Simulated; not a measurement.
# NbH2, a composed functional: a self-consistent calculation at fixed positions

Program: an electronic-structure code (development build), plane waves with its own PAW datasets. The cell is strained, with displaced atoms. It was generated, and needn't be a real material.

## Input

Lengths are in Å, energies in eV and positions fractional. Keys for the starting density, mixing and convergence are left out.

```yaml
crystal:
  lattice:
    - [-0.005926, 2.294304, 2.307694]
    - [2.255178, 0.012945, 2.288823]
    - [2.291841, 2.312095, -0.023717]
  atoms:
    - { symbol: Nb, position: [0.021318, 0.999186, 0.000391] }
    - { symbol: H, position: [0.234539, 0.257141, 0.229775] }
    - { symbol: H, position: [0.756447, 0.724832, 0.762186] }
kpoints:
  mp_grid: { grid: [7, 7, 7], shift: [0.0, 0.5, 0.5] }
magnetization:
  spin_polarized: false
scf:
  occupations: { method: fermi_dirac }
  lower_state_search: "off"
hamiltonian:
  pseudopotentials: { kind: paw }
  xc: { exchange: slater, correlation: lyp }
basis:
  ecutwfc: 420
```

## Result

- Free energy: -4426.1006 eV per cell, -1475.3669 eV per atom (its zero depends on the PAW datasets)
- Energy extrapolated to zero smearing: -4426.0837 eV per cell
- Valence electrons: 15
- k-points at the start of the run: 172
- Spin: not polarised

Electrons near each atom are the smooth valence density's integral over a sphere (radii in Å: Nb 1.40, H 0.66). The spheres may overlap, only waves up to 11 Å⁻¹ are summed, and the values aren't ionic charges.

| Atom | Electrons |
|---|---|
| Nb 1 | 11.51 |
| H 2 | 0.73 |
| H 3 | 0.72 |

Long-wave Fourier components of the smooth valence density, as its integral over the cell times exp(-iG·r), in electrons:

| h k l | d, Å | Re | Im |
|---|---|---|---|
| 0 0 1 | 2.679 | 6.01 | -0.01 |
| 1 0 0 | 2.652 | 5.82 | -0.78 |
| 1 1 1 | 2.643 | 5.62 | -0.78 |
| 0 1 0 | 2.623 | 5.57 | 0.02 |
| 1 1 0 | 2.310 | 3.71 | -0.71 |
| 1 0 1 | 2.297 | 3.68 | -0.71 |
| 0 1 1 | 2.276 | 3.65 | -0.08 |
| 1 0 -1 | 1.637 | 2.95 | -0.30 |
| 0 1 -1 | 1.630 | 2.91 | 0.04 |
| 1 1 2 | 1.628 | 2.89 | -0.22 |
| 2 1 1 | 1.627 | 2.82 | -0.50 |
| 1 2 1 | 1.606 | 2.79 | -0.17 |
| 1 -1 0 | 1.606 | 2.79 | -0.32 |
| 1 1 -1 | 1.400 | 1.32 | -0.18 |

This state isn't known to be the ground state.
